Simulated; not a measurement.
# O8Pt3Ca2Rh, a composed functional: a self-consistent calculation at fixed positions

Program: an electronic-structure code (development build), plane waves with its own PAW datasets. The cell is a crystal's, with a point defect. It was generated, and needn't be a real material.

## Input

Lengths are in Å, energies in eV and positions fractional. Keys for the starting density, mixing and convergence are left out.

```yaml
crystal:
  lattice:
    - [2.967335, 5.353713, -0.051601]
    - [-3.183895, 5.478744, -0.004777]
    - [0.033383, -3.637793, 5.285478]
  atoms:
    - { symbol: O, position: [0.879696, 0.423011, 0.212667] }
    - { symbol: O, position: [0.847357, 0.897836, 0.213644] }
    - { symbol: O, position: [0.490076, 0.857035, 0.214825] }
    - { symbol: O, position: [0.101422, 0.587577, 0.820037] }
    - { symbol: O, position: [0.533679, 0.137289, 0.770435] }
    - { symbol: O, position: [0.111332, 0.11828, 0.807282] }
    - { symbol: O, position: [0.405175, 0.409081, 0.192845] }
    - { symbol: O, position: [0.577991, 0.634753, 0.799595] }
    - { symbol: Pt, position: [0.481686, 0.534369, 0.004025] }
    - { symbol: Pt, position: [0.044782, 0.495252, 0.041369] }
    - { symbol: Pt, position: [0.467711, 0.980504, 0.983678] }
    - { symbol: Ca, position: [0.126741, 0.132882, 0.400675] }
    - { symbol: Ca, position: [0.832115, 0.85228, 0.51898] }
    - { symbol: Rh, position: [0.641415, 0.362527, 0.484221] }
kpoints:
  mp_grid: { grid: [4, 4, 4], shift: [0.5, 0.0, 0.0] }
magnetization:
  spin_polarized: false
scf:
  occupations: { method: fermi_dirac }
  lower_state_search: "off"
hamiltonian:
  pseudopotentials: { kind: paw }
  xc: { exchange: { slater: 0.62, pbe: 0.38 }, correlation: pbe }
basis:
  ecutwfc: 420
```

## Result

- Free energy: -51159.2725 eV per cell, -3654.2337 eV per atom (its zero depends on the PAW datasets)
- Energy extrapolated to zero smearing: -51159.1939 eV per cell
- Valence electrons: 139
- k-points at the start of the run: 32
- Spin: not polarised

Electrons near each atom are the smooth valence density's integral over a sphere (radii in Å: O 0.95, Pt 1.40, Ca 1.40, Rh 1.40). The spheres may overlap, only waves up to 11 Å⁻¹ are summed, and the values aren't ionic charges.

| Atom | Electrons |
|---|---|
| O 1 | 5.64 |
| O 2 | 5.68 |
| O 3 | 5.90 |
| O 4 | 5.66 |
| O 5 | 5.52 |
| O 6 | 5.73 |
| O 7 | 5.94 |
| O 8 | 5.74 |
| Pt 9 | 17.77 |
| Pt 10 | 17.57 |
| Pt 11 | 17.99 |
| Ca 12 | 8.65 |
| Ca 13 | 8.89 |
| Rh 14 | 16.76 |

Long-wave Fourier components of the smooth valence density, as its integral over the cell times exp(-iG·r), in electrons:

| h k l | d, Å | Re | Im |
|---|---|---|---|
| 0 0 1 | 5.266 | 27.7 | -8.10 |
| 0 1 0 | 5.157 | -16.0 | -4.84 |
| 1 1 -1 | 5.138 | -21.7 | -3.72 |
| 1 0 0 | 4.959 | -18.6 | 5.45 |
| 0 1 -1 | 4.464 | -13.1 | 8.91 |
| 1 1 0 | 4.443 | -8.18 | -3.18 |
| 1 0 -1 | 4.413 | -17.3 | -15.8 |
| 0 1 1 | 3.208 | -13.4 | 15.6 |
| 1 1 -2 | 3.207 | -7.03 | -3.68 |
| 1 2 -1 | 3.168 | 10.1 | 2.28 |
| 1 0 1 | 3.130 | -6.99 | -22.0 |
| 1 -1 0 | 3.074 | 0.50 | -0.66 |
| 2 1 -1 | 3.058 | 8.28 | -1.08 |
| 1 0 -2 | 2.730 | -14.9 | 4.33 |

This state isn't known to be the ground state.
